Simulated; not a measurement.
# O9V2Na2Ca3, a composed functional: a self-consistent calculation at fixed positions

Program: an electronic-structure code (development build), plane waves with its own PAW datasets. The cell is a known structure type with other elements put in, then strained and with its atoms displaced. It was generated, and needn't be a real material.

## Input

Lengths are in Å, energies in eV and positions fractional. Keys for the starting density, mixing and convergence are left out.

```yaml
crystal:
  lattice:
    - [2.904592, 4.990593, -0.018867]
    - [-2.754413, 4.903887, -0.110394]
    - [-2.678498, 1.503007, 7.662824]
  atoms:
    - { symbol: O, position: [0.142561, 0.056749, 0.311912] }
    - { symbol: O, position: [0.791548, 0.83827, 0.314425] }
    - { symbol: O, position: [0.360727, 0.483175, 0.31419] }
    - { symbol: O, position: [0.213082, 0.940019, 0.683597] }
    - { symbol: O, position: [0.62747, 0.160503, 0.684369] }
    - { symbol: O, position: [0.833549, 0.522748, 0.6902] }
    - { symbol: O, position: [0.257862, 0.735781, 0.995812] }
    - { symbol: O, position: [0.001036, 0.24765, 0.003408] }
    - { symbol: O, position: [0.733805, 0.999474, 0.997516] }
    - { symbol: V, position: [0.067703, 0.868989, 0.196449] }
    - { symbol: V, position: [0.938053, 0.127664, 0.807454] }
    - { symbol: Na, position: [0.209757, 0.605247, 0.598696] }
    - { symbol: Na, position: [0.796864, 0.409621, 0.383314] }
    - { symbol: Ca, position: [0.367056, 0.26835, 0.107883] }
    - { symbol: Ca, position: [0.625164, 0.746262, 0.895099] }
    - { symbol: Ca, position: [0.494, 0.020888, 0.49436] }
kpoints:
  mp_grid: { grid: [4, 4, 3], shift: [0.5, 0.5, 0.0] }
magnetization:
  spin_polarized: false
scf:
  occupations: { method: fermi_dirac }
  lower_state_search: "off"
hamiltonian:
  pseudopotentials: { kind: paw }
  xc:
    exchange: { pbe: { weight: 1.0, kappa: 0.48, mu: 0.2509 } }
    correlation: lyp
basis:
  ecutwfc: 420
```

## Result

- Free energy: -19397.1600 eV per cell, -1212.3225 eV per atom (its zero depends on the PAW datasets)
- Energy extrapolated to zero smearing: -19397.1598 eV per cell
- Valence electrons: 128
- k-points at the start of the run: 24
- Spin: not polarised

Electrons near each atom are the smooth valence density's integral over a sphere (radii in Å: O 0.95, V 1.40, Na 1.40, Ca 1.40). The spheres may overlap, only waves up to 11 Å⁻¹ are summed, and the values aren't ionic charges.

| Atom | Electrons |
|---|---|
| O 1 | 5.66 |
| O 2 | 5.62 |
| O 3 | 5.66 |
| O 4 | 5.62 |
| O 5 | 5.62 |
| O 6 | 5.61 |
| O 7 | 5.65 |
| O 8 | 5.65 |
| O 9 | 5.65 |
| V 10 | 13.07 |
| V 11 | 12.84 |
| Na 12 | 8.39 |
| Na 13 | 8.40 |
| Ca 14 | 8.67 |
| Ca 15 | 8.68 |
| Ca 16 | 8.69 |

Long-wave Fourier components of the smooth valence density, as its integral over the cell times exp(-iG·r), in electrons:

| h k l | d, Å | Re | Im |
|---|---|---|---|
| 0 0 1 | 7.725 | 3.83 | -1.13 |
| 1 0 0 | 4.881 | 11.4 | -0.84 |
| 1 1 0 | 4.862 | 13.5 | 0.56 |
| 0 1 1 | 4.703 | 11.9 | 1.14 |
| 1 0 -1 | 4.547 | 17.7 | 1.99 |
| 0 1 0 | 4.537 | 18.0 | 0.17 |
| 1 1 1 | 4.504 | 17.2 | -0.35 |
| 0 0 2 | 3.862 | -7.54 | 1.27 |
| 1 1 -1 | 3.812 | -4.92 | -1.33 |
| 1 0 1 | 3.804 | -3.81 | -0.61 |
| 0 1 2 | 3.643 | -3.63 | 0.29 |
| 0 1 -1 | 3.421 | 6.46 | -0.91 |
| 1 0 -2 | 3.366 | 5.61 | -2.20 |
| 1 1 2 | 3.337 | 5.32 | 1.19 |

This state isn't known to be the ground state.
